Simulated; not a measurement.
# Si2PrIn2, PBE: a self-consistent calculation at fixed positions

Program: an electronic-structure code (development build), plane waves with its own PAW datasets. The cell is a known structure type with other elements put in, then strained and with its atoms displaced. It was generated, and needn't be a real material.

## Input

Lengths are in Å, energies in eV and positions fractional. Keys for the starting density, mixing and convergence are left out.

```yaml
crystal:
  lattice:
    - [4.712928, -0.03286, 0.004969]
    - [-2.384921, 3.995979, 0.064597]
    - [0.0078, 0.121583, 7.186872]
  atoms:
    - { symbol: Si, position: [0.342189, 0.666634, 0.267592] }
    - { symbol: Si, position: [0.680343, 0.348798, 0.748068] }
    - { symbol: Pr, position: [0.096628, 0.083584, 0.016022] }
    - { symbol: In, position: [0.369258, 0.713785, 0.619722] }
    - { symbol: In, position: [0.660611, 0.283859, 0.34062] }
kpoints:
  mp_grid: { grid: [5, 5, 3], shift: [0.0, 0.5, 0.5] }
magnetization:
  spin_polarized: false
scf:
  occupations: { method: fermi_dirac }
  lower_state_search: "off"
hamiltonian:
  pseudopotentials: { kind: paw }
  xc: pbe
basis:
  ecutwfc: 420
```

## Result

- Free energy: -19401.4952 eV per cell, -3880.2990 eV per atom (its zero depends on the PAW datasets)
- Energy extrapolated to zero smearing: -19401.2237 eV per cell
- Valence electrons: 47
- k-points at the start of the run: 38
- Spin: not polarised

Electrons near each atom are the smooth valence density's integral over a sphere (radii in Å: Si 1.40, Pr 1.40, In 1.40). The spheres may overlap, only waves up to 11 Å⁻¹ are summed, and the values aren't ionic charges.

| Atom | Electrons |
|---|---|
| Si 1 | 3.33 |
| Si 2 | 3.11 |
| Pr 3 | 10.36 |
| In 4 | 11.50 |
| In 5 | 11.53 |

Long-wave Fourier components of the smooth valence density, as its integral over the cell times exp(-iG·r), in electrons:

| h k l | d, Å | Re | Im |
|---|---|---|---|
| 0 0 1 | 7.184 | -4.27 | -2.92 |
| 1 -1 0 | 4.080 | -6.07 | 0.61 |
| 1 0 0 | 4.030 | -6.96 | -3.31 |
| 0 1 0 | 3.978 | 0.42 | -3.84 |
| 0 0 2 | 3.592 | 0.46 | -1.88 |
| 1 -1 -1 | 3.571 | 20.9 | -3.82 |
| 1 0 1 | 3.544 | 19.6 | -3.63 |
| 0 1 1 | 3.531 | -2.09 | -5.70 |
| 1 -1 1 | 3.525 | 6.47 | -1.55 |
| 1 0 -1 | 3.486 | 5.02 | -2.51 |
| 0 1 -1 | 3.431 | 18.4 | -4.53 |
| 1 -1 -2 | 2.716 | -2.62 | 3.68 |
| 0 1 2 | 2.712 | 17.5 | 0.23 |
| 1 0 2 | 2.707 | -4.88 | -5.03 |

This state isn't known to be the ground state.
